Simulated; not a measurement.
# Yb2O6Li2, PBE +U: a self-consistent calculation at fixed positions

Program: an electronic-structure code (development build), plane waves with its own PAW datasets. The cell is a known structure type with other elements put in, at an estimated volume. It was generated, and needn't be a real material.

## Input

Lengths are in Å, energies in eV and positions fractional. Keys for the starting density, mixing and convergence are left out.

```yaml
crystal:
  lattice:
    - [2.6959813, 4.6695701, 0.0]
    - [-2.6959813, 4.6695701, 0.0]
    - [0.0, -3.11304674, 4.83887685]
  atoms:
    - { symbol: Yb, position: [4.0e-05, 4.0e-05, 0.00012] }
    - { symbol: Yb, position: [0.50004, 0.50004, 0.50012] }
    - { symbol: O, position: [0.1119, 0.35882, 0.1917] }
    - { symbol: O, position: [0.72098, 0.1119, 0.1917] }
    - { symbol: O, position: [0.35882, 0.72098, 0.1917] }
    - { symbol: O, position: [0.22098, 0.85882, 0.6917] }
    - { symbol: O, position: [0.85882, 0.6119, 0.6917] }
    - { symbol: O, position: [0.6119, 0.22098, 0.6917] }
    - { symbol: Li, position: [0.2804, 0.2804, 0.8412] }
    - { symbol: Li, position: [0.7804, 0.7804, 0.3412] }
kpoints:
  mp_grid: { grid: [4, 4, 4], shift: [0.0, 0.0, 0.5] }
magnetization:
  spin_polarized: true
scf:
  occupations: { method: gaussian, width: 0.0473 }
hamiltonian:
  pseudopotentials: { kind: paw }
  xc: pbe
  hubbard:
    projectors: all-electron-ortho-atomic
    sites: [{ species: Yb, l: f, u_eff: 3.17 }]
basis:
  ecutwfc: 420
```

## Result

- Free energy: -31402.9968 eV per cell, -3140.2997 eV per atom (its zero depends on the PAW datasets)
- Energy extrapolated to zero smearing: -31402.9943 eV per cell
- Valence electrons: 90
- k-points at the start of the run: 10
- Spin: collinear
- Total spin moment of the cell: about 6.0 μB

Electrons near each atom are the smooth valence density's integral over a sphere (radii in Å: Yb 1.40, O 0.95, Li 1.40). The spheres may overlap, only waves up to 11 Å⁻¹ are summed, and the values aren't ionic charges. The spin moments are the program's own, from other spheres that don't overlap.

| Atom | Electrons | Spin moment, μB |
|---|---|---|
| Yb 1 | 22.82 | 1.10 |
| Yb 2 | 22.82 | 1.10 |
| O 3 | 5.61 | 0.56 |
| O 4 | 5.61 | 0.56 |
| O 5 | 5.61 | 0.56 |
| O 6 | 5.61 | 0.56 |
| O 7 | 5.61 | 0.56 |
| O 8 | 5.61 | 0.56 |
| Li 9 | 2.85 | 0.00 |
| Li 10 | 2.85 | 0.00 |

Long-wave Fourier components of the smooth valence density, as its integral over the cell times exp(-iG·r), in electrons:

| h k l | d, Å | Re | Im |
|---|---|---|---|
| 0 1 -1 | 3.927 | 37.4 | -3.66 |
| 1 0 -1 | 3.927 | 37.4 | -3.66 |
| 1 1 0 | 3.927 | 37.4 | 3.66 |
| 0 1 1 | 2.865 | 30.6 | -3.51 |
| 1 0 1 | 2.865 | 30.6 | -3.51 |
| 1 1 -2 | 2.865 | 30.6 | 3.51 |
| 1 2 -1 | 2.696 | 22.3 | 0.00 |
| 1 -1 0 | 2.696 | 22.3 | 0.00 |
| 2 1 -1 | 2.696 | 22.3 | 0.00 |
| 0 0 2 | 2.419 | 9.99 | -12.1 |
| 1 2 0 | 2.355 | 16.4 | 6.27 |
| 1 2 -2 | 2.355 | -16.4 | 6.27 |
| 1 -1 1 | 2.355 | 16.4 | 6.27 |
| 1 -1 -1 | 2.355 | -16.4 | 6.27 |

This state isn't known to be the ground state.
